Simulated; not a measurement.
# Br6Ni2, a composed functional: a self-consistent calculation at fixed positions

Program: an electronic-structure code (development build), plane waves with its own PAW datasets. The cell is a known structure type with other elements put in, at an estimated volume. It was generated, and needn't be a real material.

## Input

Lengths are in Å, energies in eV and positions fractional. Keys for the starting density, mixing and convergence are left out.

```yaml
crystal:
  lattice:
    - [7.258813, 0.0, 0.0]
    - [-3.629406, 6.286317, 0.0]
    - [0.0, 0.0, 4.143679]
  atoms:
    - { symbol: Br, position: [0.3877, 0.3019, 0.25] }
    - { symbol: Br, position: [0.0858, 0.3877, 0.75] }
    - { symbol: Br, position: [0.6981, 0.0858, 0.25] }
    - { symbol: Br, position: [0.6123, 0.6981, 0.75] }
    - { symbol: Br, position: [0.9142, 0.6123, 0.25] }
    - { symbol: Br, position: [0.3019, 0.9142, 0.75] }
    - { symbol: Ni, position: [0.3333, 0.6667, 0.25] }
    - { symbol: Ni, position: [0.6666, 0.3333, 0.75] }
kpoints:
  mp_grid: { grid: [3, 3, 4], shift: [0.0, 0.0, 0.0] }
magnetization:
  spin_polarized: false
scf:
  occupations: { method: fermi_dirac }
  lower_state_search: "off"
hamiltonian:
  pseudopotentials: { kind: paw }
  xc: { exchange: r2scan, correlation: pbe }
basis:
  ecutwfc: 500
```

## Result

- Free energy: -28440.8910 eV per cell, -3555.1114 eV per atom (its zero depends on the PAW datasets)
- Energy extrapolated to zero smearing: -28440.5866 eV per cell
- Valence electrons: 78
- k-points at the start of the run: 15
- Spin: not polarised

Electrons near each atom are the smooth valence density's integral over a sphere (radii in Å: Br 1.40, Ni 1.38). The spheres may overlap, only waves up to 11 Å⁻¹ are summed, and the values aren't ionic charges.

| Atom | Electrons |
|---|---|
| Br 1 | 5.97 |
| Br 2 | 5.97 |
| Br 3 | 5.97 |
| Br 4 | 5.97 |
| Br 5 | 5.97 |
| Br 6 | 5.97 |
| Ni 7 | 16.89 |
| Ni 8 | 16.89 |

Long-wave Fourier components of the smooth valence density, as its integral over the cell times exp(-iG·r), in electrons:

| h k l | d, Å | Re | Im |
|---|---|---|---|
| 0 1 0 | 6.286 | -19.1 | 0.00 |
| 1 0 0 | 6.286 | -19.1 | -0.01 |
| 1 -1 0 | 6.286 | -19.1 | -0.01 |
| 1 1 0 | 3.629 | 20.5 | 0.01 |
| 1 -2 0 | 3.629 | 20.5 | 0.01 |
| 2 -1 0 | 3.629 | 20.5 | 0.02 |
| 0 1 1 | 3.460 | 19.0 | 0.00 |
| 0 1 -1 | 3.460 | -19.0 | 0.00 |
| 1 0 1 | 3.460 | -19.0 | -0.01 |
| 1 0 -1 | 3.460 | 19.0 | 0.01 |
| 1 -1 1 | 3.460 | 19.0 | 0.01 |
| 1 -1 -1 | 3.460 | -19.0 | -0.01 |
| 0 2 0 | 3.143 | -14.7 | 0.00 |
| 2 0 0 | 3.143 | -14.7 | -0.01 |

This state isn't known to be the ground state.
